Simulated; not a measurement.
# Cr2Sb2S2, revPBE +U: a self-consistent calculation at fixed positions

Program: an electronic-structure code (development build), plane waves with its own PAW datasets. The cell is a known structure type with other elements put in, at an estimated volume. It was generated, and needn't be a real material.

## Input

Lengths are in Å, energies in eV and positions fractional. Keys for the starting density, mixing and convergence are left out.

```yaml
crystal:
  lattice:
    - [4.988935, 0.0, 0.0]
    - [0.0, 5.991226, 0.0]
    - [0.0, 0.0, 3.693839]
  atoms:
    - { symbol: Cr, position: [0.2806, 0.0, 0.0], spin: 3.0 }
    - { symbol: Cr, position: [0.7194, 0.5, 0.5], spin: -3.0 }
    - { symbol: Sb, position: [0.0412, 0.374, 0.0] }
    - { symbol: Sb, position: [0.9588, 0.874, 0.5] }
    - { symbol: S, position: [0.454, 0.6337, 0.0] }
    - { symbol: S, position: [0.546, 0.1337, 0.5] }
kpoints:
  mp_grid: { grid: [4, 3, 5], shift: [0.0, 0.5, 0.0] }
magnetization:
  spin_polarized: true
scf:
  occupations: { method: fermi_dirac }
hamiltonian:
  pseudopotentials: { kind: paw }
  xc: revpbe
  hubbard:
    projectors: all-electron-ortho-atomic
    sites: [{ species: Cr, l: d, u_eff: 6.02 }]
    double_counting: amf
basis:
  ecutwfc: 420
```

## Result

- Free energy: -21558.5249 eV per cell, -3593.0875 eV per atom (its zero depends on the PAW datasets)
- Energy extrapolated to zero smearing: -21558.5078 eV per cell
- Valence electrons: 70
- k-points at the start of the run: 21
- Spin: collinear
- Total spin moment of the cell: about 0.0 μB

Electrons near each atom are the smooth valence density's integral over a sphere (radii in Å: Cr 1.40, Sb 1.40, S 1.32). The spheres may overlap, only waves up to 11 Å⁻¹ are summed, and the values aren't ionic charges. The spin moments are the program's own, from other spheres that don't overlap.

| Atom | Electrons | Spin moment, μB |
|---|---|---|
| Cr 1 | 13.65 | 0.17 |
| Cr 2 | 13.65 | -0.17 |
| Sb 3 | 13.30 | -0.03 |
| Sb 4 | 13.30 | 0.03 |
| S 5 | 5.50 | 0.00 |
| S 6 | 5.50 | 0.00 |

Long-wave Fourier components of the smooth valence density, as its integral over the cell times exp(-iG·r), in electrons:

| h k l | d, Å | Re | Im |
|---|---|---|---|
| 1 0 0 | 4.989 | 10.3 | 0.00 |
| 1 1 0 | 3.834 | -2.36 | -16.0 |
| 1 -1 0 | 3.834 | 2.36 | -16.0 |
| 0 1 1 | 3.144 | 2.71 | -8.89 |
| 0 1 -1 | 3.144 | 2.71 | -8.89 |
| 0 2 0 | 2.996 | 18.0 | 12.5 |
| 1 0 1 | 2.969 | 0.00 | -24.4 |
| 1 0 -1 | 2.969 | 0.00 | -24.4 |
| 1 1 1 | 2.660 | -11.4 | -13.9 |
| 1 1 -1 | 2.660 | -11.4 | -13.9 |
| 1 -1 1 | 2.660 | -11.4 | 13.9 |
| 1 -1 -1 | 2.660 | -11.4 | 13.9 |
| 1 2 0 | 2.568 | -2.91 | 18.6 |
| 1 -2 0 | 2.568 | -2.91 | -18.6 |

This state isn't known to be the ground state.
